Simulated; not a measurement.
# Si4N6Na2, PBE: a self-consistent calculation at fixed positions

Program: an electronic-structure code (development build), plane waves with its own PAW datasets. The cell is a slab in vacuum. It was generated, and needn't be a real material.

## Input

Lengths are in Å, energies in eV and positions fractional. Keys for the starting density, mixing and convergence are left out.

```yaml
crystal:
  lattice:
    - [4.996015, 0.0, 0.0]
    - [0.003383, 5.530957, 0.0]
    - [0.0, 0.0, 14.876441]
  atoms:
    - { symbol: Si, position: [0.999123, 0.398828, 0.264348] }
    - { symbol: Si, position: [0.492334, 0.067965, 0.066659] }
    - { symbol: Si, position: [0.003734, 0.910858, 0.156179] }
    - { symbol: Si, position: [0.502005, 0.576513, 0.164743] }
    - { symbol: "N", position: [0.62109, 0.497411, 0.288912] }
    - { symbol: "N", position: [0.11666, 0.981912, 0.037489] }
    - { symbol: "N", position: [0.638663, 0.827986, 0.138313] }
    - { symbol: "N", position: [0.145681, 0.65078, 0.188462] }
    - { symbol: "N", position: [0.509738, 0.336721, 0.099866] }
    - { symbol: "N", position: [0.030814, 0.132464, 0.222827] }
    - { symbol: Na, position: [0.020404, 0.420028, 0.043288] }
    - { symbol: Na, position: [0.52876, 0.049568, 0.268641] }
kpoints:
  mp_grid: { grid: [4, 3, 1], shift: [0.5, 0.5, 0.0] }
magnetization:
  spin_polarized: false
scf:
  occupations: { method: fermi_dirac }
  lower_state_search: "off"
hamiltonian:
  pseudopotentials: { kind: paw }
  xc: pbe
basis:
  ecutwfc: 420
```

## Result

- Free energy: -7822.5795 eV per cell, -651.8816 eV per atom (its zero depends on the PAW datasets)
- Energy extrapolated to zero smearing: -7822.5679 eV per cell
- Valence electrons: 64
- k-points at the start of the run: 6
- Spin: not polarised

Electrons near each atom are the smooth valence density's integral over a sphere (radii in Å: Si 1.40, N 1.02, Na 1.40). The spheres may overlap, only waves up to 11 Å⁻¹ are summed, and the values aren't ionic charges.

| Atom | Electrons |
|---|---|
| Si 1 | 4.33 |
| Si 2 | 4.66 |
| Si 3 | 5.65 |
| Si 4 | 5.61 |
| N 5 | 4.65 |
| N 6 | 4.73 |
| N 7 | 5.26 |
| N 8 | 5.15 |
| N 9 | 5.28 |
| N 10 | 5.30 |
| Na 11 | 8.27 |
| Na 12 | 8.34 |

Long-wave Fourier components of the smooth valence density, as its integral over the cell times exp(-iG·r), in electrons:

| h k l | d, Å | Re | Im |
|---|---|---|---|
| 0 0 1 | 14.876 | 28.1 | -44.9 |
| 0 0 2 | 7.438 | -11.9 | -24.0 |
| 0 1 0 | 5.531 | 0.96 | -5.40 |
| 0 1 1 | 5.184 | -3.01 | -3.92 |
| 0 1 -1 | 5.184 | 1.73 | -0.37 |
| 1 0 0 | 4.996 | -0.07 | -0.38 |
| 0 0 3 | 4.959 | -0.41 | 0.67 |
| 1 0 1 | 4.736 | 8.63 | 0.53 |
| 1 0 -1 | 4.736 | 4.51 | -8.71 |
| 0 1 2 | 4.438 | -2.27 | -1.44 |
| 0 1 -2 | 4.438 | -5.72 | -2.17 |
| 1 0 2 | 4.147 | 6.66 | -8.01 |
| 1 0 -2 | 4.147 | 12.3 | -1.41 |
| 0 0 4 | 3.719 | 9.91 | -10.4 |

This state isn't known to be the ground state.
